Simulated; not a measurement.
# CoFe, LDA: a self-consistent calculation at fixed positions

Program: an electronic-structure code (development build), plane waves with its own PAW datasets. The cell is a known structure type with other elements put in, at an estimated volume, with no exact symmetry. It was generated, and needn't be a real material.

## Input

Lengths are in Å, energies in eV and positions fractional. Keys for the starting density, mixing and convergence are left out.

```yaml
crystal:
  lattice:
    - [2.47384067, -0.08622301, 0.00827481]
    - [-1.20657768, 2.20979371, -0.03379222]
    - [0.09901155, 0.09641219, 4.00099146]
  atoms:
    - { symbol: Co, position: [0.289661341, 0.611858306, 0.25565701], spin: 2.14, spin_axis: [0.0, 0.0, 1.0] }
    - { symbol: Fe, position: [0.641391923, 0.358906726, 0.722201216], spin: 2.86, spin_axis: [0.86603, 0.0, 0.5] }
kpoints:
  mp_grid: { grid: [8, 8, 5], shift: [0.5, 0.0, 0.5] }
magnetization:
  noncollinear: true
  spin_orbit: false
scf:
  occupations: { method: methfessel_paxton, width: 0.0507 }
hamiltonian:
  pseudopotentials: { kind: paw }
  xc: lda
basis:
  ecutwfc: 420
```

## Result

The moments were held by a constraint that the input above leaves out: spin_locking {"lock_directions": true}.

- Free energy: -9482.3853 eV per cell, -4741.1926 eV per atom (its zero depends on the PAW datasets)
- Energy extrapolated to zero smearing: -9482.3854 eV per cell
- Valence electrons: 33
- k-points at the start of the run: 160
- Spin: spinor wavefunctions
- Total spin moment of the cell: about (0.9, 0.0, 1.4) μB

Electrons near each atom are the smooth valence density's integral over a sphere (radii in Å: Co 1.39, Fe 1.40). The spheres may overlap, only waves up to 11 Å⁻¹ are summed, and the values aren't ionic charges. The spin moments are the program's own, under a smooth weight round each atom that overlaps its neighbours', so an atom can show some of a neighbour's spin and they needn't add up to the total.

| Atom | Electrons | Spin moment (x, y, z), μB |
|---|---|---|
| Co 1 | 17.21 | 0.02, 0.00, 0.93 |
| Fe 2 | 16.25 | 0.90, 0.00, 0.53 |

Long-wave Fourier components of the smooth valence density, as its integral over the cell times exp(-iG·r), in electrons:

| h k l | d, Å | Re | Im |
|---|---|---|---|
| 0 0 1 | 4.002 | -2.79 | -1.30 |
| 1 -1 0 | 2.168 | -6.28 | 0.34 |
| 0 1 0 | 2.167 | -13.5 | -0.39 |
| 1 0 0 | 2.129 | -8.05 | -2.86 |
| 0 0 2 | 2.001 | -17.3 | -2.18 |
| 1 -1 1 | 1.921 | 16.4 | 3.49 |
| 0 1 1 | 1.914 | 13.1 | 2.88 |
| 1 0 1 | 1.903 | -13.9 | -3.42 |
| 0 1 -1 | 1.896 | -10.7 | -1.15 |
| 1 -1 -1 | 1.892 | -15.3 | -1.34 |
| 1 0 -1 | 1.857 | 15.4 | 1.86 |
| 1 -1 2 | 1.484 | 1.77 | -0.70 |
| 1 0 2 | 1.480 | 7.15 | 3.61 |
| 0 1 2 | 1.478 | 6.83 | 0.61 |
